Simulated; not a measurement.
# CuF, B3LYP: a self-consistent calculation at fixed positions

Program: an electronic-structure code (development build), plane waves with its own PAW datasets. The cell is a known structure type with other elements put in, at an estimated volume. It was generated, and needn't be a real material.

## Input

Lengths are in Å, energies in eV and positions fractional. Keys for the starting density, mixing and convergence are left out.

```yaml
crystal:
  lattice:
    - [0.0, 2.09141422, 2.09141422]
    - [2.09141422, 0.0, 2.09141422]
    - [2.09141422, 2.09141422, 0.0]
  atoms:
    - { symbol: Cu, position: [0.0, 0.0, 0.0], spin: 1.0 }
    - { symbol: F, position: [0.5, 0.5, 0.5], spin: 0.0 }
kpoints:
  mp_grid: { grid: [5, 5, 5], shift: [0, 0, 0] }
magnetization:
  spin_polarized: true
scf:
  occupations: { method: fermi_dirac }
hamiltonian:
  pseudopotentials: { kind: paw }
  xc: b3lyp
basis:
  ecutwfc: 420
```

## Result

The hybrid ran on the mesh above. Its free energy and density were then corrected to a 7×7×7 mesh, by adding the change that a BLYP run showed between the two meshes.

- Free energy: -7441.7548 eV per cell, -3720.8774 eV per atom (its zero depends on the PAW datasets)
- Valence electrons: 26
- k-points at the start of the run: 10
- Spin: collinear, with every site's spin moment under 0.01 μB

Electrons near each atom are the smooth valence density's integral over a sphere (radii in Å: Cu 1.40, F 0.96). The spheres may overlap, only waves up to 11 Å⁻¹ are summed, and the values aren't ionic charges.

| Atom | Electrons |
|---|---|
| Cu 1 | 18.79 |
| F 2 | 6.81 |

Long-wave Fourier components of the smooth valence density, as the integral over the cell of the density times exp(-iG·r), in electrons:

| h k l | d, Å | Re | Im |
|---|---|---|---|
| 0 0 1 | 2.415 | 8.43 | 0.00 |
| 0 1 0 | 2.415 | 8.43 | 0.00 |
| 1 0 0 | 2.415 | 8.43 | 0.00 |
| 1 1 1 | 2.415 | 8.43 | 0.00 |
| 0 1 1 | 2.091 | 16.2 | 0.00 |
| 1 0 1 | 2.091 | 16.2 | 0.00 |
| 1 1 0 | 2.091 | 16.2 | 0.00 |
| 1 2 1 | 1.479 | 11.2 | 0.00 |
| 2 1 1 | 1.479 | 11.2 | 0.00 |
| 0 1 -1 | 1.479 | 11.2 | 0.00 |
| 1 0 -1 | 1.479 | 11.2 | 0.00 |
| 1 1 2 | 1.479 | 11.2 | 0.00 |
| 1 -1 0 | 1.479 | 11.2 | 0.00 |
| 0 1 2 | 1.261 | 5.04 | 0.00 |

This state isn't known to be the ground state.
